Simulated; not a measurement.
# Ir2Mo3ZrGa6, r2SCAN: a self-consistent calculation at fixed positions

Program: an electronic-structure code (development build), plane waves with its own PAW datasets. The cell is a crystal's, with a point defect. It was generated, and needn't be a real material.

## Input

Lengths are in Å, energies in eV and positions fractional. Keys for the starting density, mixing and convergence are left out.

```yaml
crystal:
  lattice:
    - [5.103051, -0.039573, 0.046894]
    - [-2.585797, 4.517752, -0.021912]
    - [0.071772, 0.002712, 7.957305]
  atoms:
    - { symbol: Ir, position: [0.001315, 0.996604, 0.000143] }
    - { symbol: Ir, position: [0.000517, 0.998509, 0.499358] }
    - { symbol: Mo, position: [0.668452, 0.328641, 0.551406] }
    - { symbol: Mo, position: [0.336313, 0.671448, 0.05108] }
    - { symbol: Mo, position: [0.663817, 0.333093, 0.94606] }
    - { symbol: Zr, position: [0.344486, 0.676858, 0.44184] }
    - { symbol: Ga, position: [0.32611, 0.162566, 0.252527] }
    - { symbol: Ga, position: [0.154948, 0.3144, 0.751268] }
    - { symbol: Ga, position: [0.84009, 0.158736, 0.252653] }
    - { symbol: Ga, position: [0.676039, 0.840717, 0.746149] }
    - { symbol: Ga, position: [0.83676, 0.673148, 0.249258] }
    - { symbol: Ga, position: [0.165742, 0.839843, 0.750209] }
kpoints:
  mp_grid: { grid: [4, 4, 3], shift: [0.0, 0.5, 0.0] }
magnetization:
  spin_polarized: false
scf:
  occupations: { method: fermi_dirac }
  lower_state_search: "off"
hamiltonian:
  pseudopotentials: { kind: paw }
  xc: r2scan
basis:
  ecutwfc: 500
```

## Result

- Free energy: -65739.5582 eV per cell, -5478.2965 eV per atom (its zero depends on the PAW datasets)
- Energy extrapolated to zero smearing: -65739.4504 eV per cell
- Valence electrons: 166
- k-points at the start of the run: 24
- Spin: not polarised

Electrons near each atom are the smooth valence density's integral over a sphere (radii in Å: Ir 1.40, Mo 1.40, Zr 1.40, Ga 1.40). The spheres may overlap, only waves up to 11 Å⁻¹ are summed, and the values aren't ionic charges.

| Atom | Electrons |
|---|---|
| Ir 1 | 16.38 |
| Ir 2 | 16.45 |
| Mo 3 | 12.44 |
| Mo 4 | 12.41 |
| Mo 5 | 12.37 |
| Zr 6 | 10.06 |
| Ga 7 | 12.67 |
| Ga 8 | 12.61 |
| Ga 9 | 12.65 |
| Ga 10 | 12.64 |
| Ga 11 | 12.64 |
| Ga 12 | 12.63 |

Long-wave Fourier components of the smooth valence density, as its integral over the cell times exp(-iG·r), in electrons:

| h k l | d, Å | Re | Im |
|---|---|---|---|
| 0 0 1 | 7.956 | 1.51 | 0.35 |
| 0 1 0 | 4.498 | 21.5 | -1.53 |
| 1 -1 0 | 4.467 | 19.3 | -2.12 |
| 1 0 0 | 4.409 | 18.8 | 2.15 |
| 0 0 2 | 3.978 | -8.18 | -0.07 |
| 1 -1 1 | 3.921 | -6.96 | 0.45 |
| 0 1 1 | 3.917 | -7.30 | 2.44 |
| 0 1 -1 | 3.914 | 3.85 | 1.67 |
| 1 0 1 | 3.883 | 5.50 | -2.29 |
| 1 -1 -1 | 3.870 | 5.54 | 1.64 |
| 1 0 -1 | 3.830 | -7.01 | -2.59 |
| 1 -1 2 | 2.994 | -1.43 | -1.39 |
| 0 1 2 | 2.981 | -0.70 | -0.21 |
| 0 1 -2 | 2.978 | -4.07 | -0.93 |

This state isn't known to be the ground state.
